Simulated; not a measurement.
# Nb2P2, a composed functional: a self-consistent calculation at fixed positions

Program: an electronic-structure code (development build), plane waves with its own PAW datasets. The cell is strained, with displaced atoms. It was generated, and needn't be a real material.

## Input

Lengths are in Å, energies in eV and positions fractional. Keys for the starting density, mixing and convergence are left out.

```yaml
crystal:
  lattice:
    - [-0.024981, 3.400303, -0.002861]
    - [3.429619, -0.024981, -0.009304]
    - [1.71824, 1.692556, -5.863553]
  atoms:
    - { symbol: Nb, position: [0.000562, 0.04679, 0.009033] }
    - { symbol: Nb, position: [0.763051, 0.275698, 0.482064] }
    - { symbol: P, position: [0.494382, 0.507801, 0.990289] }
    - { symbol: P, position: [0.277462, 0.779081, 0.481638] }
kpoints:
  mp_grid: { grid: [6, 6, 3], shift: [0.0, 0.5, 0.5] }
magnetization:
  spin_polarized: false
scf:
  occupations: { method: fermi_dirac }
  lower_state_search: "off"
hamiltonian:
  pseudopotentials: { kind: paw }
  xc:
    exchange: { pbe: { weight: 1.0, kappa: 0.598, mu: 0.1617 } }
    correlation: pbe
basis:
  ecutwfc: 420
```

## Result

- Free energy: -10511.9278 eV per cell, -2627.9819 eV per atom (its zero depends on the PAW datasets)
- Energy extrapolated to zero smearing: -10511.8837 eV per cell
- Valence electrons: 36
- k-points at the start of the run: 54
- Spin: not polarised

Electrons near each atom are the smooth valence density's integral over a sphere (radii in Å: Nb 1.40, P 1.39). The spheres may overlap, only waves up to 11 Å⁻¹ are summed, and the values aren't ionic charges.

| Atom | Electrons |
|---|---|
| Nb 1 | 11.59 |
| Nb 2 | 11.54 |
| P 3 | 5.00 |
| P 4 | 4.95 |

Long-wave Fourier components of the smooth valence density, as its integral over the cell times exp(-iG·r), in electrons:

| h k l | d, Å | Re | Im |
|---|---|---|---|
| 0 0 1 | 5.857 | 0.07 | -2.03 |
| 0 1 1 | 3.296 | 5.08 | 2.68 |
| 0 1 0 | 3.286 | 4.19 | -7.40 |
| 1 0 1 | 3.267 | 5.70 | -5.99 |
| 1 0 0 | 3.264 | 5.56 | 5.20 |
| 0 0 2 | 2.929 | 16.3 | 1.32 |
| 0 1 2 | 2.584 | 4.25 | -6.76 |
| 0 1 -1 | 2.570 | 5.41 | 2.99 |
| 1 0 2 | 2.566 | 3.60 | 3.46 |
| 1 0 -1 | 2.562 | 3.63 | -4.01 |
| 1 -1 0 | 2.432 | -0.19 | 1.13 |
| 1 1 1 | 2.397 | -0.25 | -0.81 |
| 1 -1 -1 | 2.248 | 10.1 | 1.33 |
| 1 -1 1 | 2.244 | 10.2 | 2.08 |

This state isn't known to be the ground state.
